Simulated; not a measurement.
# S, r2SCAN: a self-consistent calculation at fixed positions

Program: an electronic-structure code (development build), plane waves with its own PAW datasets. The system is an isolated atom, molecule or cluster in a periodic box.

## Input

Lengths are in Å, energies in eV and positions fractional. Keys for the starting density, mixing and convergence are left out.

```yaml
crystal:
  lattice:
    - [9.796039, 0.0, 0.0]
    - [0.0, 11.912271, 0.0]
    - [0.0, 0.0, 9.355847]
  atoms:
    - { symbol: S, position: [0.536514, 0.61941, 0.911032] }
kpoints:
  mp_grid: { grid: [1, 1, 1], shift: [0.0, 0.0, 0.0] }
magnetization:
  spin_polarized: false
scf:
  occupations: { method: cold, width: 0.0279 }
  lower_state_search: "off"
hamiltonian:
  pseudopotentials: { kind: paw }
  xc: r2scan
basis:
  ecutwfc: 500
```

## Result

- Free energy: -901.3458 eV per cell, -901.3458 eV per atom (its zero depends on the PAW datasets)
- Energy extrapolated to zero smearing: -901.3390 eV per cell
- Valence electrons: 6
- k-points at the start of the run: 1
- Spin: not polarised

Electrons near each atom are the smooth valence density's integral over a sphere (radii in Å: S 1.32). The spheres may overlap, only waves up to 11 Å⁻¹ are summed, and the values aren't ionic charges.

| Atom | Electrons |
|---|---|
| S 1 | 4.69 |

Long-wave Fourier components of the smooth valence density, as its integral over the cell times exp(-iG·r), in electrons:

| h k l | d, Å | Re | Im |
|---|---|---|---|
| 0 1 0 | 11.912 | -4.14 | 3.86 |
| 1 0 0 | 9.796 | -5.36 | 1.25 |
| 0 0 1 | 9.356 | 4.63 | 2.89 |
| 1 1 0 | 7.566 | 2.89 | -4.31 |
| 1 -1 0 | 7.566 | 4.50 | 2.58 |
| 0 1 1 | 7.358 | -5.06 | 0.98 |
| 0 1 -1 | 7.358 | -1.33 | 4.98 |
| 1 0 1 | 6.766 | -4.74 | -1.62 |
| 1 0 -1 | 6.766 | -3.53 | 3.55 |
| 0 2 0 | 5.956 | 0.33 | -4.75 |
| 1 1 1 | 5.883 | 4.32 | -1.93 |
| 1 1 -1 | 5.883 | 0.15 | -4.73 |
| 1 -1 1 | 5.883 | 2.23 | 4.17 |
| 1 -1 -1 | 5.883 | 4.73 | -0.18 |

This state isn't known to be the ground state.
